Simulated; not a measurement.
# Tl4Zr2Se5, a composed functional: a self-consistent calculation at fixed positions

Program: an electronic-structure code (development build), plane waves with its own PAW datasets. The cell is a crystal's, with a point defect. It was generated, and needn't be a real material.

## Input

Lengths are in Å, energies in eV and positions fractional. Keys for the starting density, mixing and convergence are left out.

```yaml
crystal:
  lattice:
    - [7.909408, 0.103055, -0.063901]
    - [0.049017, 3.906258, 0.003106]
    - [-1.418117, -0.009, 10.493575]
  atoms:
    - { symbol: Tl, position: [0.066093, 0.237055, 0.680092] }
    - { symbol: Tl, position: [0.922268, 0.749642, 0.323874] }
    - { symbol: Tl, position: [0.730125, 0.240144, 0.001021] }
    - { symbol: Tl, position: [0.265759, 0.780224, 0.008057] }
    - { symbol: Zr, position: [0.405006, 0.237874, 0.348978] }
    - { symbol: Zr, position: [0.569917, 0.756452, 0.665909] }
    - { symbol: Se, position: [0.144875, 0.201368, 0.182429] }
    - { symbol: Se, position: [0.45907, 0.277308, 0.777591] }
    - { symbol: Se, position: [0.549608, 0.759309, 0.21933] }
    - { symbol: Se, position: [0.712098, 0.275857, 0.521363] }
    - { symbol: Se, position: [0.305006, 0.727481, 0.485605] }
kpoints:
  mp_grid: { grid: [3, 5, 2], shift: [0.0, 0.0, 0.5] }
magnetization:
  spin_polarized: false
scf:
  occupations: { method: fermi_dirac }
  lower_state_search: "off"
hamiltonian:
  pseudopotentials: { kind: paw }
  xc: { exchange: { pbe: 0.74, slater: 0.26 }, correlation: pbe }
basis:
  ecutwfc: 420
```

## Result

- Free energy: -80847.6738 eV per cell, -7349.7885 eV per atom (its zero depends on the PAW datasets)
- Energy extrapolated to zero smearing: -80847.5850 eV per cell
- Valence electrons: 156
- k-points at the start of the run: 15
- Spin: not polarised

Electrons near each atom are the smooth valence density's integral over a sphere (radii in Å: Tl 1.40, Zr 1.40, Se 1.40). The spheres may overlap, only waves up to 11 Å⁻¹ are summed, and the values aren't ionic charges.

| Atom | Electrons |
|---|---|
| Tl 1 | 11.16 |
| Tl 2 | 11.18 |
| Tl 3 | 11.15 |
| Tl 4 | 11.23 |
| Zr 5 | 10.08 |
| Zr 6 | 10.07 |
| Se 7 | 15.09 |
| Se 8 | 15.21 |
| Se 9 | 15.05 |
| Se 10 | 15.05 |
| Se 11 | 15.20 |

Long-wave Fourier components of the smooth valence density, as its integral over the cell times exp(-iG·r), in electrons:

| h k l | d, Å | Re | Im |
|---|---|---|---|
| 0 0 1 | 10.482 | -17.1 | -13.4 |
| 1 0 0 | 7.828 | -28.2 | -11.3 |
| 1 0 -1 | 6.748 | 10.8 | 4.81 |
| 1 0 1 | 5.884 | -0.44 | -13.0 |
| 0 0 2 | 5.241 | -7.73 | -12.3 |
| 1 0 -2 | 4.672 | 3.55 | 11.9 |
| 1 0 2 | 4.095 | 4.78 | 0.66 |
| 2 0 0 | 3.914 | -1.42 | -9.55 |
| 0 1 0 | 3.905 | 2.28 | -11.7 |
| 2 0 -1 | 3.850 | -2.24 | -16.0 |
| 0 1 1 | 3.662 | 25.4 | -10.3 |
| 0 1 -1 | 3.657 | -12.9 | 1.51 |
| 1 1 0 | 3.531 | 13.2 | -12.6 |
| 2 0 1 | 3.507 | -2.22 | -3.22 |

This state isn't known to be the ground state.
